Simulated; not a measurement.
# HfAg4In8, r2SCAN: a self-consistent calculation at fixed positions

Program: an electronic-structure code (development build), plane waves with its own PAW datasets. The cell is a known structure type with other elements put in, at an estimated volume. It was generated, and needn't be a real material.

## Input

Lengths are in Å, energies in eV and positions fractional. Keys for the starting density, mixing and convergence are left out.

```yaml
crystal:
  lattice:
    - [0.0, 0.0, 5.658486]
    - [4.819585, -4.819585, 2.829243]
    - [4.819585, 4.819585, -2.829243]
  atoms:
    - { symbol: Hf, position: [0.0, 0.0, 0.0] }
    - { symbol: Ag, position: [0.5, 0.0, 0.5] }
    - { symbol: Ag, position: [0.5, 0.5, 0.0] }
    - { symbol: Ag, position: [0.0, 0.0, 0.5] }
    - { symbol: Ag, position: [0.0, 0.5, 0.0] }
    - { symbol: In, position: [0.0, 0.34717, 0.34717] }
    - { symbol: In, position: [0.34717, 0.65283, 0.34717] }
    - { symbol: In, position: [0.0, 0.65283, 0.65283] }
    - { symbol: In, position: [0.65283, 0.34717, 0.65283] }
    - { symbol: In, position: [0.5, 0.78803, 0.78803] }
    - { symbol: In, position: [0.28803, 0.21197, 0.78803] }
    - { symbol: In, position: [0.5, 0.21197, 0.21197] }
    - { symbol: In, position: [0.71197, 0.78803, 0.21197] }
kpoints:
  mp_grid: { grid: [4, 3, 3], shift: [0.5, 0.5, 0.5] }
magnetization:
  spin_polarized: false
scf:
  occupations: { method: fermi_dirac }
  lower_state_search: "off"
hamiltonian:
  pseudopotentials: { kind: paw }
  xc: r2scan
basis:
  ecutwfc: 500
```

## Result

- Free energy: -91041.7410 eV per cell, -7003.2108 eV per atom (its zero depends on the PAW datasets)
- Energy extrapolated to zero smearing: -91041.6577 eV per cell
- Valence electrons: 206
- k-points at the start of the run: 12
- Spin: not polarised

Electrons near each atom are the smooth valence density's integral over a sphere (radii in Å: Hf 1.40, Ag 1.40, In 1.40). The spheres may overlap, only waves up to 11 Å⁻¹ are summed, and the values aren't ionic charges.

| Atom | Electrons |
|---|---|
| Hf 1 | 23.62 |
| Ag 2 | 18.24 |
| Ag 3 | 18.24 |
| Ag 4 | 18.24 |
| Ag 5 | 18.24 |
| In 6 | 11.52 |
| In 7 | 11.52 |
| In 8 | 11.52 |
| In 9 | 11.52 |
| In 10 | 11.60 |
| In 11 | 11.60 |
| In 12 | 11.60 |
| In 13 | 11.60 |

Long-wave Fourier components of the smooth valence density, as its integral over the cell times exp(-iG·r), in electrons:

| h k l | d, Å | Re | Im |
|---|---|---|---|
| 0 0 1 | 6.816 | 8.21 | 0.00 |
| 0 1 0 | 6.816 | 8.21 | 0.00 |
| 1 0 0 | 4.880 | 5.08 | 0.00 |
| 1 0 -1 | 4.880 | 5.10 | 0.00 |
| 1 1 0 | 4.880 | 5.10 | 0.00 |
| 1 1 -1 | 4.880 | 5.08 | 0.00 |
| 0 1 1 | 4.820 | -26.6 | 0.00 |
| 0 1 -1 | 4.820 | -26.6 | 0.00 |
| 1 0 1 | 3.429 | 14.2 | 0.00 |
| 1 0 -2 | 3.429 | 14.2 | 0.00 |
| 1 1 1 | 3.429 | 14.2 | 0.00 |
| 1 1 -2 | 3.429 | 14.2 | 0.00 |
| 1 2 0 | 3.429 | 14.2 | 0.00 |
| 1 2 -1 | 3.429 | 14.2 | 0.00 |

This state isn't known to be the ground state.
